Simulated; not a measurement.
# As2Cd2Ca, a composed functional: a self-consistent calculation at fixed positions

Program: an electronic-structure code (development build), plane waves with its own PAW datasets. The cell is strained, with displaced atoms. It was generated, and needn't be a real material.

## Input

Lengths are in Å, energies in eV and positions fractional. Keys for the starting density, mixing and convergence are left out.

```yaml
crystal:
  lattice:
    - [4.434295, -0.018483, -0.110006]
    - [-2.233154, 3.79671, 0.074548]
    - [-0.179978, 0.036925, 7.222579]
  atoms:
    - { symbol: As, position: [0.344545, 0.678696, 0.230453] }
    - { symbol: As, position: [0.669082, 0.346903, 0.756867] }
    - { symbol: Cd, position: [0.324043, 0.663556, 0.631577] }
    - { symbol: Cd, position: [0.655598, 0.326171, 0.370097] }
    - { symbol: Ca, position: [0.001029, 0.984427, 0.997105] }
kpoints:
  mp_grid: { grid: [5, 5, 3], shift: [0.0, 0.5, 0.0] }
magnetization:
  spin_polarized: false
scf:
  occupations: { method: fermi_dirac, width: 0.1397 }
  lower_state_search: "off"
hamiltonian:
  pseudopotentials: { kind: paw }
  xc: { exchange: r2scan, correlation: pbe }
basis:
  ecutwfc: 500
```

## Result

- Free energy: -28089.3588 eV per cell, -5617.8718 eV per atom (its zero depends on the PAW datasets)
- Energy extrapolated to zero smearing: -28089.3585 eV per cell
- Valence electrons: 80
- k-points at the start of the run: 38
- Spin: not polarised

Electrons near each atom are the smooth valence density's integral over a sphere (radii in Å: As 1.40, Cd 1.40, Ca 1.40). The spheres may overlap, only waves up to 11 Å⁻¹ are summed, and the values aren't ionic charges.

| Atom | Electrons |
|---|---|
| As 1 | 14.19 |
| As 2 | 14.21 |
| Cd 3 | 18.72 |
| Cd 4 | 18.71 |
| Ca 5 | 8.37 |

Long-wave Fourier components of the smooth valence density, as its integral over the cell times exp(-iG·r), in electrons:

| h k l | d, Å | Re | Im |
|---|---|---|---|
| 0 0 1 | 7.216 | -14.1 | 0.36 |
| 1 -1 0 | 3.837 | -20.0 | -1.61 |
| 1 0 0 | 3.811 | -21.0 | -0.50 |
| 0 1 0 | 3.787 | -20.1 | 1.12 |
| 0 0 2 | 3.608 | -18.0 | -1.52 |
| 1 -1 -1 | 3.458 | 14.4 | 0.33 |
| 1 0 -1 | 3.423 | 15.4 | -2.19 |
| 0 1 1 | 3.367 | 15.0 | -0.25 |
| 0 1 -1 | 3.340 | 14.5 | 3.89 |
| 1 -1 1 | 3.323 | 15.8 | 0.67 |
| 1 0 1 | 3.318 | 14.7 | 1.76 |
| 1 -1 -2 | 2.694 | -9.52 | -1.83 |
| 1 0 -2 | 2.671 | 39.3 | -0.05 |
| 0 1 2 | 2.625 | 38.7 | 1.13 |

This state isn't known to be the ground state.
